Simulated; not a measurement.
# Cl6Bi2, PBE: a self-consistent calculation at fixed positions

Program: an electronic-structure code (development build), plane waves with its own PAW datasets. The cell is a known structure type with other elements put in, at an estimated volume. It was generated, and needn't be a real material.

## Input

Lengths are in Å, energies in eV and positions fractional. Keys for the starting density, mixing and convergence are left out.

```yaml
crystal:
  lattice:
    - [3.502181, 6.052604, 0.0]
    - [3.502181, -6.052604, 0.0]
    - [2.337084, 0.0, -6.191455]
  atoms:
    - { symbol: Cl, position: [0.224, 0.224, 0.798] }
    - { symbol: Cl, position: [0.776, 0.776, 0.202] }
    - { symbol: Cl, position: [0.962, 0.6, 0.736] }
    - { symbol: Cl, position: [0.4, 0.038, 0.264] }
    - { symbol: Cl, position: [0.038, 0.4, 0.264] }
    - { symbol: Cl, position: [0.6, 0.962, 0.736] }
    - { symbol: Bi, position: [0.175, 0.825, 0.0] }
    - { symbol: Bi, position: [0.825, 0.175, 0.0] }
kpoints:
  mp_grid: { grid: [3, 3, 3], shift: [0.0, 0.0, 0.5] }
magnetization:
  spin_polarized: false
scf:
  occupations: { method: gaussian, width: 0.031 }
  lower_state_search: "off"
hamiltonian:
  pseudopotentials: { kind: paw }
  xc: pbe
basis:
  ecutwfc: 420
```

## Result

- Free energy: -31277.8242 eV per cell, -3909.7280 eV per atom (its zero depends on the PAW datasets)
- Energy extrapolated to zero smearing: -31277.8242 eV per cell
- Valence electrons: 72
- k-points at the start of the run: 10
- Spin: not polarised

Electrons near each atom are the smooth valence density's integral over a sphere (radii in Å: Cl 1.28, Bi 1.40). The spheres may overlap, only waves up to 11 Å⁻¹ are summed, and the values aren't ionic charges.

| Atom | Electrons |
|---|---|
| Cl 1 | 6.20 |
| Cl 2 | 6.20 |
| Cl 3 | 6.18 |
| Cl 4 | 6.18 |
| Cl 5 | 6.18 |
| Cl 6 | 6.18 |
| Bi 7 | 12.57 |
| Bi 8 | 12.57 |

Long-wave Fourier components of the smooth valence density, as the integral over the cell of the density times exp(-iG·r), in electrons:

| h k l | d, Å | Re | Im |
|---|---|---|---|
| 0 0 1 | 6.191 | 26.0 | 0.00 |
| 1 -1 0 | 6.053 | -17.7 | 0.00 |
| 0 1 0 | 5.763 | 14.6 | 0.00 |
| 1 0 0 | 5.763 | 14.6 | 0.00 |
| 0 1 1 | 5.077 | 12.0 | 0.00 |
| 1 0 1 | 5.077 | 12.0 | 0.00 |
| 1 -1 1 | 4.328 | -8.08 | 0.00 |
| 1 -1 -1 | 4.328 | -8.08 | 0.00 |
| 0 1 -1 | 3.686 | 7.81 | 0.00 |
| 1 0 -1 | 3.686 | 7.81 | 0.00 |
| 1 1 1 | 3.442 | 12.9 | 0.00 |
| 1 -2 0 | 3.436 | -19.2 | 0.00 |
| 2 -1 0 | 3.436 | -19.2 | 0.00 |
| 1 1 0 | 3.276 | -4.96 | 0.00 |

This state isn't known to be the ground state.
